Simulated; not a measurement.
# MgRh6P4, RPBE: a self-consistent calculation at fixed positions

Program: an electronic-structure code (development build), plane waves with its own PAW datasets. The cell is a known structure type with other elements put in, at an estimated volume. It was generated, and needn't be a real material.

## Input

Lengths are in Å, energies in eV and positions fractional. Keys for the starting density, mixing and convergence are left out.

```yaml
crystal:
  lattice:
    - [3.580146, 6.200995, 0.0]
    - [-3.580146, 6.200995, 0.0]
    - [0.0, 0.0, 3.557004]
  atoms:
    - { symbol: Mg, position: [0.0, 0.0, 0.0] }
    - { symbol: Rh, position: [0.5346, 0.9308, 0.0] }
    - { symbol: Rh, position: [0.9308, 0.5346, 0.0] }
    - { symbol: Rh, position: [0.5346, 0.5346, 0.0] }
    - { symbol: Rh, position: [0.1939, 0.6122, 0.5] }
    - { symbol: Rh, position: [0.6122, 0.1939, 0.5] }
    - { symbol: Rh, position: [0.1939, 0.1939, 0.5] }
    - { symbol: P, position: [0.3333, 0.3334, 0.0] }
    - { symbol: P, position: [0.8133, 0.3734, 0.5] }
    - { symbol: P, position: [0.3734, 0.8133, 0.5] }
    - { symbol: P, position: [0.8133, 0.8133, 0.5] }
kpoints:
  mp_grid: { grid: [3, 3, 5], shift: [0.0, 0.0, 0.5] }
magnetization:
  spin_polarized: false
scf:
  occupations: { method: fermi_dirac }
  lower_state_search: "off"
hamiltonian:
  pseudopotentials: { kind: paw }
  xc: rpbe
basis:
  ecutwfc: 420
```

## Result

- Free energy: -43432.5752 eV per cell, -3948.4159 eV per atom (its zero depends on the PAW datasets)
- Energy extrapolated to zero smearing: -43432.4784 eV per cell
- Valence electrons: 132
- k-points at the start of the run: 12
- Spin: not polarised

Electrons near each atom are the smooth valence density's integral over a sphere (radii in Å: Mg 1.40, Rh 1.40, P 1.39). The spheres may overlap, only waves up to 11 Å⁻¹ are summed, and the values aren't ionic charges.

| Atom | Electrons |
|---|---|
| Mg 1 | 8.85 |
| Rh 2 | 16.47 |
| Rh 3 | 16.47 |
| Rh 4 | 16.47 |
| Rh 5 | 16.52 |
| Rh 6 | 16.52 |
| Rh 7 | 16.52 |
| P 8 | 5.12 |
| P 9 | 4.96 |
| P 10 | 4.96 |
| P 11 | 4.96 |

Long-wave Fourier components of the smooth valence density, as its integral over the cell times exp(-iG·r), in electrons:

| h k l | d, Å | Re | Im |
|---|---|---|---|
| 1 0 0 | 6.201 | -9.59 | -4.63 |
| 1 1 0 | 6.201 | -9.59 | 4.63 |
| 0 1 0 | 6.201 | -9.59 | -4.63 |
| 2 1 0 | 3.580 | -8.33 | 0.00 |
| 1 -1 0 | 3.580 | -8.33 | 0.00 |
| 1 2 0 | 3.580 | -8.33 | 0.00 |
| 0 0 1 | 3.557 | 2.81 | 0.00 |
| 2 0 0 | 3.100 | 15.6 | -20.0 |
| 2 2 0 | 3.100 | 15.6 | 20.0 |
| 0 2 0 | 3.100 | 15.6 | -20.0 |
| 1 0 1 | 3.085 | -4.68 | 19.1 |
| 1 0 -1 | 3.085 | -4.68 | 19.1 |
| 1 1 1 | 3.085 | -4.68 | -19.1 |
| 1 1 -1 | 3.085 | -4.68 | -19.1 |

This state isn't known to be the ground state.
